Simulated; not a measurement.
# GeLiMgPd, PBE0: a self-consistent calculation at fixed positions

Program: an electronic-structure code (development build), plane waves with its own PAW datasets. The cell is a known structure type with other elements put in, then strained and with its atoms displaced. It was generated, and needn't be a real material.

## Input

Lengths are in Å, energies in eV and positions fractional. Keys for the starting density, mixing and convergence are left out.

```yaml
crystal:
  lattice:
    - [-0.07967, 2.961025, 2.928144]
    - [2.951161, -0.090354, 2.938827]
    - [2.921518, 2.942065, -0.06071]
  atoms:
    - { symbol: Ge, position: [0.953542, 0.08452, 0.996885] }
    - { symbol: Li, position: [0.812001, 0.711563, 0.770529] }
    - { symbol: Mg, position: [0.484993, 0.477568, 0.531666] }
    - { symbol: Pd, position: [0.315322, 0.126683, 0.277283], spin: 1.0 }
kpoints:
  mp_grid: { grid: [3, 3, 3], shift: [0, 0, 0] }
magnetization:
  spin_polarized: true
scf:
  occupations: { method: fermi_dirac }
hamiltonian:
  pseudopotentials: { kind: paw }
  xc: pbe0
basis:
  ecutwfc: 420
```

## Result

The hybrid ran on the mesh above. Its free energy and density were then corrected to a 5×5×5 mesh, by adding the change that a PBE run showed between the two meshes.

- Free energy: -13400.3866 eV per cell, -3350.0966 eV per atom (its zero depends on the PAW datasets)
- Valence electrons: 45
- k-points at the start of the run: 14
- Spin: collinear, with every site's spin moment under 0.01 μB

Electrons near each atom are the smooth valence density's integral over a sphere (radii in Å: Ge 1.40, Li 1.40, Mg 1.40, Pd 1.40). The spheres may overlap, only waves up to 11 Å⁻¹ are summed, and the values aren't ionic charges.

| Atom | Electrons |
|---|---|
| Ge 1 | 13.45 |
| Li 2 | 3.38 |
| Mg 3 | 9.51 |
| Pd 4 | 17.83 |

Long-wave Fourier components of the smooth valence density, as its integral over the cell times exp(-iG·r), in electrons:

| h k l | d, Å | Re | Im |
|---|---|---|---|
| 0 1 0 | 3.489 | 10.2 | -13.6 |
| 1 0 0 | 3.473 | -1.92 | -7.69 |
| 0 0 1 | 3.444 | 1.10 | -8.99 |
| 1 1 1 | 3.351 | -0.42 | 7.99 |
| 1 0 1 | 2.994 | 4.90 | 9.63 |
| 0 1 1 | 2.974 | 4.06 | -12.0 |
| 1 1 0 | 2.963 | 3.53 | -4.49 |
| 1 -1 0 | 2.150 | 15.5 | -3.05 |
| 0 1 -1 | 2.132 | 18.2 | 5.03 |
| 1 0 -1 | 2.118 | 22.2 | 1.47 |
| 1 2 1 | 2.081 | 17.1 | 2.25 |
| 2 1 1 | 2.081 | 22.1 | -1.32 |
| 1 1 2 | 2.072 | 22.2 | -2.86 |
| 1 -1 1 | 1.831 | -6.02 | 6.13 |

This state isn't known to be the ground state.
